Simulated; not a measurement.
# Sb2O12Eu2Ba4, a composed functional +U: a self-consistent calculation at fixed positions

Program: an electronic-structure code (development build), plane waves with its own PAW datasets. The cell is a slab in vacuum. It was generated, and needn't be a real material.

## Input

Lengths are in Å, energies in eV and positions fractional. Keys for the starting density, mixing and convergence are left out.

```yaml
crystal:
  lattice:
    - [6.230714, 0.0, 0.0]
    - [-3.305127, 5.313094, 0.0]
    - [0.0, 0.0, 25.74907735]
  atoms:
    - { symbol: Sb, position: [0.890084, 0.145793, 0.38094518] }
    - { symbol: Sb, position: [0.529969, 0.48363, 0.58362476] }
    - { symbol: O, position: [0.014882, 0.420234, 0.43256675] }
    - { symbol: O, position: [0.687616, 0.783981, 0.62432588] }
    - { symbol: O, position: [0.030064, 0.964583, 0.43047536] }
    - { symbol: O, position: [0.688911, 0.299332, 0.61839763] }
    - { symbol: O, position: [0.689591, 0.803158, 0.33475369] }
    - { symbol: O, position: [0.380941, 0.14406, 0.5341609] }
    - { symbol: O, position: [0.714087, 0.27269, 0.33796275] }
    - { symbol: O, position: [0.367198, 0.616886, 0.53815904] }
    - { symbol: O, position: [0.148917, 0.267651, 0.33010892] }
    - { symbol: O, position: [0.85005, 0.61722, 0.53314573] }
    - { symbol: O, position: [0.543201, 0.967772, 0.42606799] }
    - { symbol: O, position: [0.211181, 0.33516, 0.61922062] }
    - { symbol: Eu, position: [0.188941, 0.792545, 0.47644453], spin: 7.0 }
    - { symbol: Eu, position: [0.879634, 0.155312, 0.66989109], spin: -7.0 }
    - { symbol: Ba, position: [0.512086, 0.465099, 0.42819254] }
    - { symbol: Ba, position: [0.173449, 0.806515, 0.62547219] }
    - { symbol: Ba, position: [0.178438, 0.778131, 0.33327728] }
    - { symbol: Ba, position: [0.851426, 0.098686, 0.53741895] }
kpoints:
  mp_grid: { grid: [4, 4, 1], shift: [0.0, 0.0, 0.0] }
magnetization:
  spin_polarized: true
scf:
  occupations: { method: fermi_dirac }
hamiltonian:
  pseudopotentials: { kind: paw }
  xc: { exchange: r2scan, correlation: pbesol }
  hubbard: { projectors: atomic, sites: [{ species: Eu, l: f, u_eff: 2.43 }] }
efield:
  axis: 3
  dipole_correction: true
basis:
  ecutwfc: 500
```

## Result

- Free energy: -61349.1769 eV per cell, -3067.4588 eV per atom (its zero depends on the PAW datasets)
- Energy extrapolated to zero smearing: -61349.1271 eV per cell
- Valence electrons: 176
- k-points at the start of the run: 10
- Spin: collinear
- Total spin moment of the cell: about -2.6 μB

Electrons near each atom are the smooth valence density's integral over a sphere (radii in Å: Sb 1.40, O 0.95, Eu 1.40, Ba 1.40). The spheres may overlap, only waves up to 11 Å⁻¹ are summed, and the values aren't ionic charges. The spin moments are the program's own, from other spheres that don't overlap.

| Atom | Electrons | Spin moment, μB |
|---|---|---|
| Sb 1 | 13.62 | 0.01 |
| Sb 2 | 13.68 | 0.00 |
| O 3 | 5.75 | -0.02 |
| O 4 | 5.79 | 0.02 |
| O 5 | 5.70 | -0.02 |
| O 6 | 5.70 | 0.03 |
| O 7 | 5.43 | -0.73 |
| O 8 | 5.63 | -0.02 |
| O 9 | 5.60 | -0.29 |
| O 10 | 5.71 | -0.01 |
| O 11 | 5.66 | -0.16 |
| O 12 | 5.67 | -0.01 |
| O 13 | 5.66 | -0.06 |
| O 14 | 5.80 | 0.03 |
| Eu 15 | 14.76 | 5.85 |
| Eu 16 | 15.05 | -6.55 |
| Ba 17 | 7.28 | 0.00 |
| Ba 18 | 7.31 | -0.01 |
| Ba 19 | 7.26 | 0.01 |
| Ba 20 | 7.32 | 0.00 |

Long-wave Fourier components of the smooth valence density, as its integral over the cell times exp(-iG·r), in electrons:

| h k l | d, Å | Re | Im |
|---|---|---|---|
| 0 0 1 | 25.749 | -135 | -0.93 |
| 0 0 2 | 12.874 | 44.3 | -1.41 |
| 0 0 3 | 8.583 | 27.1 | 5.71 |
| 0 0 4 | 6.437 | -40.6 | -6.44 |
| 1 -1 0 | 5.458 | -1.22 | 16.8 |
| 1 -1 1 | 5.339 | 0.12 | 0.60 |
| 1 -1 -1 | 5.339 | 1.26 | -13.3 |
| 0 1 0 | 5.313 | 7.13 | -9.73 |
| 1 0 0 | 5.291 | 13.8 | 8.46 |
| 0 1 1 | 5.204 | 2.12 | -4.60 |
| 0 1 -1 | 5.204 | -6.62 | 8.57 |
| 1 0 1 | 5.182 | -11.7 | -7.81 |
| 1 0 -1 | 5.182 | -1.04 | 4.48 |
| 0 0 5 | 5.150 | 13.1 | 0.51 |

This state isn't known to be the ground state.
